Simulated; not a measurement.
# O2NaAu, a composed functional: a self-consistent calculation at fixed positions

Program: an electronic-structure code (development build), plane waves with its own PAW datasets. The cell is a known structure type with other elements put in, at an estimated volume. It was generated, and needn't be a real material.

## Input

Lengths are in Å, energies in eV and positions fractional. Keys for the starting density, mixing and convergence are left out.

```yaml
crystal:
  lattice:
    - [3.315981, 0.0, 0.0]
    - [0.0, 5.410091, 0.0]
    - [0.0, 0.0, 2.779505]
  atoms:
    - { symbol: O, position: [0.0, 0.247, 0.5] }
    - { symbol: O, position: [0.0, 0.753, 0.5] }
    - { symbol: Na, position: [0.5, 0.5, 0.0] }
    - { symbol: Au, position: [0.0, 0.0, 0.0] }
kpoints:
  mp_grid: { grid: [3, 2, 4], shift: [0, 0, 0] }
magnetization:
  spin_polarized: false
scf:
  occupations: { method: cold, width: 0.0169 }
hamiltonian:
  pseudopotentials: { kind: paw }
  xc: { preset: r2scan0, exx: 0.307 }
basis:
  ecutwfc: 500
```

## Result

The hybrid ran on the mesh above. Its free energy and density were then corrected to a 5×4×6 mesh, by adding the change that an r2SCAN run showed between the two meshes.

- Free energy: -15781.7146 eV per cell, -3945.4287 eV per atom (its zero depends on the PAW datasets)
- Valence electrons: 40
- k-points at the start of the run: 12
- Spin: not polarised

Electrons near each atom are the smooth valence density's integral over a sphere (radii in Å: O 0.95, Na 1.40, Au 1.40). The spheres may overlap, only waves up to 11 Å⁻¹ are summed, and the values aren't ionic charges.

| Atom | Electrons |
|---|---|
| O 1 | 5.81 |
| O 2 | 5.81 |
| Na 3 | 8.31 |
| Au 4 | 18.72 |

Long-wave Fourier components of the smooth valence density, as its integral over the cell times exp(-iG·r), in electrons:

| h k l | d, Å | Re | Im |
|---|---|---|---|
| 0 1 0 | 5.410 | 8.24 | 0.00 |
| 1 0 0 | 3.316 | 15.0 | 0.00 |
| 1 1 0 | 2.827 | 17.5 | 0.00 |
| 1 -1 0 | 2.827 | 17.5 | 0.00 |
| 0 0 1 | 2.780 | 8.67 | 0.00 |
| 0 2 0 | 2.705 | 8.55 | 0.00 |
| 0 1 1 | 2.472 | 3.47 | 0.00 |
| 0 1 -1 | 2.472 | 3.47 | 0.00 |
| 1 0 1 | 2.130 | -4.34 | 0.00 |
| 1 0 -1 | 2.130 | -4.34 | 0.00 |
| 1 2 0 | 2.096 | -4.28 | 0.00 |
| 1 -2 0 | 2.096 | -4.28 | 0.00 |
| 1 1 1 | 1.982 | 12.2 | 0.00 |
| 1 1 -1 | 1.982 | 12.2 | 0.00 |

This state isn't known to be the ground state.
